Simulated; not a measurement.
# Zn2NAl2, r2SCAN: a self-consistent calculation at fixed positions

Program: an electronic-structure code (development build), plane waves with its own PAW datasets. The cell is a known structure type with other elements put in, then strained and with its atoms displaced. It was generated, and needn't be a real material.

## Input

Lengths are in Å, energies in eV and positions fractional. Keys for the starting density, mixing and convergence are left out.

```yaml
crystal:
  lattice:
    - [0.080398, 3.894401, 0.070468]
    - [3.903082, 0.080398, -0.014697]
    - [2.010859, 1.895729, -5.045357]
  atoms:
    - { symbol: Zn, position: [0.396361, 0.360099, 0.279346] }
    - { symbol: Zn, position: [0.595557, 0.581909, 0.805302] }
    - { symbol: "N", position: [0.947864, 0.961128, 0.966236] }
    - { symbol: Al, position: [0.862723, 0.38653, 0.424835] }
    - { symbol: Al, position: [0.239305, 0.702525, 0.528793] }
kpoints:
  mp_grid: { grid: [5, 5, 4], shift: [0.0, 0.0, 0.0] }
magnetization:
  spin_polarized: false
scf:
  occupations: { method: fermi_dirac }
  lower_state_search: "off"
hamiltonian:
  pseudopotentials: { kind: paw }
  xc: r2scan
basis:
  ecutwfc: 500
```

## Result

- Free energy: -8109.4959 eV per cell, -1621.8992 eV per atom (its zero depends on the PAW datasets)
- Energy extrapolated to zero smearing: -8109.4663 eV per cell
- Valence electrons: 35
- k-points at the start of the run: 51
- Spin: not polarised

Electrons near each atom are the smooth valence density's integral over a sphere (radii in Å: Zn 1.40, N 1.02, Al 1.40). The spheres may overlap, only waves up to 11 Å⁻¹ are summed, and the values aren't ionic charges.

| Atom | Electrons |
|---|---|
| Zn 1 | 11.94 |
| Zn 2 | 11.33 |
| N 3 | 4.28 |
| Al 4 | 2.74 |
| Al 5 | 2.50 |

Long-wave Fourier components of the smooth valence density, as its integral over the cell times exp(-iG·r), in electrons:

| h k l | d, Å | Re | Im |
|---|---|---|---|
| 0 0 1 | 5.071 | 2.77 | -0.03 |
| 1 0 0 | 3.677 | -10.7 | 0.54 |
| 0 1 1 | 3.651 | -8.93 | 2.74 |
| 0 1 0 | 3.630 | -11.2 | -1.38 |
| 1 0 1 | 3.589 | -8.46 | 4.80 |
| 1 1 1 | 2.813 | 17.8 | 1.50 |
| 1 -1 0 | 2.699 | 18.1 | -2.17 |
| 1 0 -1 | 2.599 | 10.4 | 2.86 |
| 0 1 2 | 2.566 | 11.7 | -1.69 |
| 0 1 -1 | 2.544 | 11.2 | 3.83 |
| 0 0 2 | 2.535 | -9.97 | 8.91 |
| 1 0 2 | 2.507 | 11.3 | -3.27 |
| 1 1 0 | 2.481 | 5.86 | 2.09 |
| 1 1 2 | 2.439 | 0.15 | 2.65 |

This state isn't known to be the ground state.
